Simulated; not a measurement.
# In8Ru2La2, a composed functional: a self-consistent calculation at fixed positions

Program: an electronic-structure code (development build), plane waves with its own PAW datasets. The cell is a known structure type with other elements put in, then strained and with its atoms displaced. It was generated, and needn't be a real material.

## Input

Lengths are in Å, energies in eV and positions fractional. Keys for the starting density, mixing and convergence are left out.

```yaml
crystal:
  lattice:
    - [4.611854, -0.058314, 0.018819]
    - [2.415836, -8.653753, -0.031521]
    - [-0.030319, -0.034988, -7.387834]
  atoms:
    - { symbol: In, position: [0.506602, 0.97346, 0.98301] }
    - { symbol: In, position: [0.398518, 0.030853, 0.492082] }
    - { symbol: Ru, position: [0.749346, 0.475597, 0.699503] }
    - { symbol: Ru, position: [0.202175, 0.54055, 0.212233] }
    - { symbol: In, position: [0.318576, 0.364014, 0.932491] }
    - { symbol: In, position: [0.643916, 0.596435, 0.435782] }
    - { symbol: In, position: [0.711542, 0.606219, 0.039013] }
    - { symbol: In, position: [0.319708, 0.380992, 0.523012] }
    - { symbol: La, position: [0.136164, 0.761968, 0.721013] }
    - { symbol: La, position: [0.850751, 0.195475, 0.252677] }
    - { symbol: In, position: [0.93635, 0.160364, 0.780277] }
    - { symbol: In, position: [0.087768, 0.86656, 0.260986] }
kpoints:
  mp_grid: { grid: [4, 2, 3], shift: [0.0, 0.5, 0.5] }
magnetization:
  spin_polarized: false
scf:
  occupations: { method: fermi_dirac }
  lower_state_search: "off"
hamiltonian:
  pseudopotentials: { kind: paw }
  xc: { exchange: r2scan, correlation: pbe }
basis:
  ecutwfc: 500
```

## Result

- Free energy: -69201.6338 eV per cell, -5766.8028 eV per atom (its zero depends on the PAW datasets)
- Energy extrapolated to zero smearing: -69201.5101 eV per cell
- Valence electrons: 158
- k-points at the start of the run: 12
- Spin: not polarised

Electrons near each atom are the smooth valence density's integral over a sphere (radii in Å: In 1.40, Ru 1.40, La 1.40). The spheres may overlap, only waves up to 11 Å⁻¹ are summed, and the values aren't ionic charges.

| Atom | Electrons |
|---|---|
| In 1 | 11.41 |
| In 2 | 11.49 |
| Ru 3 | 15.42 |
| Ru 4 | 15.23 |
| In 5 | 11.53 |
| In 6 | 11.92 |
| In 7 | 11.60 |
| In 8 | 11.62 |
| La 9 | 8.14 |
| La 10 | 8.25 |
| In 11 | 11.46 |
| In 12 | 11.53 |

Long-wave Fourier components of the smooth valence density, as its integral over the cell times exp(-iG·r), in electrons:

| h k l | d, Å | Re | Im |
|---|---|---|---|
| 0 1 0 | 8.622 | -23.4 | -2.48 |
| 0 0 1 | 7.387 | -1.90 | -0.96 |
| 0 1 1 | 5.637 | 18.4 | 0.94 |
| 0 1 -1 | 5.583 | -12.6 | 3.99 |
| 1 1 0 | 4.483 | 1.30 | -6.59 |
| 1 0 0 | 4.426 | -5.24 | -6.43 |
| 0 2 0 | 4.311 | 29.8 | -4.30 |
| 1 1 -1 | 3.842 | -21.4 | 8.62 |
| 1 1 1 | 3.823 | 8.61 | 4.90 |
| 1 0 -1 | 3.814 | 15.3 | 6.44 |
| 1 0 1 | 3.779 | -9.61 | 1.03 |
| 0 2 1 | 3.739 | -10.2 | -4.71 |
| 0 2 -1 | 3.708 | 3.74 | 5.05 |
| 0 0 2 | 3.694 | -0.99 | -0.18 |

This state isn't known to be the ground state.
